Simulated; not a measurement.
# CePd3B, PBE: a self-consistent calculation at fixed positions

Program: an electronic-structure code (development build), plane waves with its own PAW datasets. The cell matches entry 1511029 of the Crystallography Open Database, at 1.040 times its volume per atom.

## Input

Lengths are in Å, energies in eV and positions fractional. Keys for the starting density, mixing and convergence are left out.

```yaml
crystal:
  lattice:
    - [4.260809, 0.0, 0.0]
    - [0.0, 4.260809, 0.0]
    - [0.0, 0.0, 4.260809]
  atoms:
    - { symbol: Ce, position: [0.0, 0.0, 0.0] }
    - { symbol: Pd, position: [0.0, 0.5, 0.5] }
    - { symbol: Pd, position: [0.5, 0.0, 0.5] }
    - { symbol: Pd, position: [0.5, 0.5, 0.0] }
    - { symbol: B, position: [0.5, 0.5, 0.5] }
kpoints:
  mp_grid: { grid: [4, 4, 4], shift: [0.5, 0.5, 0.5] }
magnetization:
  spin_polarized: false
scf:
  occupations: { method: fermi_dirac }
  lower_state_search: "off"
hamiltonian:
  pseudopotentials: { kind: paw }
  xc: pbe
basis:
  ecutwfc: 420
```

## Result

- Free energy: -27652.3448 eV per cell, -5530.4690 eV per atom (its zero depends on the PAW datasets)
- Energy extrapolated to zero smearing: -27652.1924 eV per cell
- Valence electrons: 69
- k-points at the start of the run: 4
- Spin: not polarised

Electrons near each atom are the smooth valence density's integral over a sphere (radii in Å: Ce 1.40, Pd 1.40, B 1.15). The spheres may overlap, only waves up to 11 Å⁻¹ are summed, and the values aren't ionic charges.

| Atom | Electrons |
|---|---|
| Ce 1 | 9.41 |
| Pd 2 | 17.57 |
| Pd 3 | 17.57 |
| Pd 4 | 17.57 |
| B 5 | 3.19 |

Long-wave Fourier components of the smooth valence density, as its integral over the cell times exp(-iG·r), in electrons:

| h k l | d, Å | Re | Im |
|---|---|---|---|
| 0 0 1 | 4.261 | -9.20 | 0.00 |
| 0 1 0 | 4.261 | -9.20 | 0.00 |
| 1 0 0 | 4.261 | -9.20 | 0.00 |
| 0 1 1 | 3.013 | -5.75 | 0.00 |
| 0 1 -1 | 3.013 | -5.75 | 0.00 |
| 1 0 1 | 3.013 | -5.75 | 0.00 |
| 1 0 -1 | 3.013 | -5.75 | 0.00 |
| 1 1 0 | 3.013 | -5.75 | 0.00 |
| 1 -1 0 | 3.013 | -5.75 | 0.00 |
| 1 1 1 | 2.460 | 31.0 | 0.00 |
| 1 1 -1 | 2.460 | 31.0 | 0.00 |
| 1 -1 1 | 2.460 | 31.0 | 0.00 |
| 1 -1 -1 | 2.460 | 31.0 | 0.00 |
| 0 0 2 | 2.130 | 26.8 | 0.00 |

This state isn't known to be the ground state.
